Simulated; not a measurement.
# Cu4Cl4O2, r2SCAN +U: a self-consistent calculation at fixed positions

Program: an electronic-structure code (development build), plane waves with its own PAW datasets. The cell matches entry 1548340 of the Crystallography Open Database, at 1.026 times its volume per atom.

## Input

Lengths are in Å, energies in eV and positions fractional. Keys for the starting density, mixing and convergence are left out.

```yaml
crystal:
  lattice:
    - [0.0, 4.84111939, 4.88645965]
    - [3.7561809, 0.0, 4.88645965]
    - [3.7561809, 4.84111939, 0.0]
  atoms:
    - { symbol: Cu, position: [0.5, 0.5, 0.5], spin: 1.0 }
    - { symbol: Cu, position: [0.5, 0.5, 0.0], spin: 1.0 }
    - { symbol: Cu, position: [0.0, 0.5, 0.5], spin: 1.0 }
    - { symbol: Cu, position: [0.5, 0.0, 0.5], spin: 1.0 }
    - { symbol: Cl, position: [0.32412, 0.32412, 0.92588] }
    - { symbol: Cl, position: [0.92588, 0.92588, 0.32412] }
    - { symbol: Cl, position: [0.67588, 0.67588, 0.07412] }
    - { symbol: Cl, position: [0.07412, 0.07412, 0.67588] }
    - { symbol: O, position: [0.625, 0.625, 0.625] }
    - { symbol: O, position: [0.375, 0.375, 0.375] }
kpoints:
  mp_grid: { grid: [4, 4, 4], shift: [0.5, 0.5, 0.0] }
magnetization:
  spin_polarized: true
scf:
  occupations: { method: fermi_dirac }
  lower_state_search: full
hamiltonian:
  pseudopotentials: { kind: paw }
  xc: r2scan
  hubbard:
    projectors: all-electron-ortho-atomic
    sites: [{ species: Cu, l: d, u: 3.39, j: 0.84 }]
basis:
  ecutwfc: 500
```

## Result

- Free energy: -31996.8816 eV per cell, -3199.6882 eV per atom (its zero depends on the PAW datasets)
- Energy extrapolated to zero smearing: -31996.8813 eV per cell
- Valence electrons: 116
- k-points at the start of the run: 32 (the crystal's symmetry wasn't imposed)
- Spin: collinear
- Total spin moment of the cell: about 0.0 μB

Electrons near each atom are the smooth valence density's integral over a sphere (radii in Å: Cu 1.40, Cl 1.28, O 0.95). The spheres may overlap, only waves up to 11 Å⁻¹ are summed, and the values aren't ionic charges. The spin moments are the program's own, from other spheres that don't overlap.

| Atom | Electrons | Spin moment, μB |
|---|---|---|
| Cu 1 | 18.64 | 0.61 |
| Cu 2 | 18.64 | 0.61 |
| Cu 3 | 18.64 | -0.61 |
| Cu 4 | 18.64 | -0.61 |
| Cl 5 | 6.24 | 0.14 |
| Cl 6 | 6.24 | -0.14 |
| Cl 7 | 6.24 | 0.14 |
| Cl 8 | 6.24 | -0.14 |
| O 9 | 5.70 | 0.00 |
| O 10 | 5.70 | 0.00 |

Long-wave Fourier components of the smooth valence density, as the integral over the cell of the density times exp(-iG·r), in electrons:

| h k l | d, Å | Re | Im |
|---|---|---|---|
| 0 0 1 | 5.073 | -36.7 | 0.00 |
| 0 1 0 | 5.073 | -36.7 | 0.00 |
| 1 0 0 | 5.073 | -36.7 | 0.00 |
| 1 1 1 | 5.073 | 36.7 | 0.00 |
| 0 1 -1 | 3.439 | -3.72 | 0.00 |
| 2 1 1 | 3.439 | 3.72 | 0.00 |
| 1 0 -1 | 2.978 | -2.24 | 0.00 |
| 1 2 1 | 2.978 | 2.24 | 0.00 |
| 1 1 2 | 2.968 | -22.6 | 0.00 |
| 1 -1 0 | 2.968 | 22.6 | 0.00 |
| 1 1 -1 | 2.856 | 14.7 | 0.00 |
| 1 2 0 | 2.856 | -14.7 | 0.00 |
| 2 1 0 | 2.856 | -14.7 | 0.00 |
| 2 2 1 | 2.856 | -14.7 | 0.00 |

This state isn't known to be the ground state.
